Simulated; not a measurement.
# IrTm, r2SCAN +U: a self-consistent calculation at fixed positions

Program: an electronic-structure code (development build), plane waves with its own PAW datasets. The cell matches entry 2310187 of the Crystallography Open Database, at 0.968 times its volume per atom.

## Input

Lengths are in Å, energies in eV and positions fractional. Keys for the starting density, mixing and convergence are left out.

```yaml
crystal:
  lattice:
    - [3.31680753, 0.0, 0.0]
    - [0.0, 3.31680753, 0.0]
    - [0.0, 0.0, 3.31680753]
  atoms:
    - { symbol: Ir, position: [0.0, 0.0, 0.0], spin: 1.0 }
    - { symbol: Tm, position: [0.5, 0.5, 0.5], spin: -2.0 }
kpoints:
  mp_grid: { grid: [5, 5, 5], shift: [0.0, 0.0, 0.0] }
magnetization:
  spin_polarized: true
scf:
  occupations: { method: fermi_dirac }
hamiltonian:
  pseudopotentials: { kind: paw }
  xc: r2scan
  hubbard:
    projectors: all-electron-ortho-atomic
    sites: [{ species: Ir, l: d, u: 4.79, j: 0.92 }]
basis:
  ecutwfc: 500
```

## Result

- Free energy: -24870.6007 eV per cell, -12435.3003 eV per atom (its zero depends on the PAW datasets)
- Energy extrapolated to zero smearing: -24870.5830 eV per cell
- Valence electrons: 40
- k-points at the start of the run: 63 (the crystal's symmetry wasn't imposed)
- Spin: collinear
- Total spin moment of the cell: about -2.0 μB

Electrons near each atom are the smooth valence density's integral over a sphere (radii in Å: Ir 1.40, Tm 1.40). The spheres may overlap, only waves up to 11 Å⁻¹ are summed, and the values aren't ionic charges. The spin moments are the program's own, from other spheres that don't overlap.

| Atom | Electrons | Spin moment, μB |
|---|---|---|
| Ir 1 | 16.09 | -0.47 |
| Tm 2 | 20.95 | -1.72 |

Eigenvalues of the Hubbard occupation matrices (spin up; spin down):

- Ir 1 5d: 0.56 0.59 0.89 0.90 0.90; 0.83 0.84 0.90 0.90 0.90

Long-wave Fourier components of the smooth valence density, as its integral over the cell times exp(-iG·r), in electrons:

| h k l | d, Å | Re | Im |
|---|---|---|---|
| 0 0 1 | 3.317 | -5.49 | 0.00 |
| 0 1 0 | 3.317 | -5.49 | 0.00 |
| 1 0 0 | 3.317 | -5.49 | 0.00 |
| 0 1 1 | 2.345 | 20.6 | 0.00 |
| 0 1 -1 | 2.345 | 20.6 | 0.00 |
| 1 0 1 | 2.345 | 20.6 | 0.00 |
| 1 0 -1 | 2.345 | 20.6 | 0.00 |
| 1 1 0 | 2.345 | 20.6 | 0.00 |
| 1 -1 0 | 2.345 | 20.6 | 0.00 |
| 1 1 1 | 1.915 | -5.82 | 0.00 |
| 1 1 -1 | 1.915 | -5.83 | 0.00 |
| 1 -1 1 | 1.915 | -5.83 | 0.00 |
| 1 -1 -1 | 1.915 | -5.82 | 0.00 |
| 0 0 2 | 1.658 | 13.0 | 0.00 |

This state isn't known to be the ground state. An open f shell has many self-consistent states, and a run often ends in a higher one.
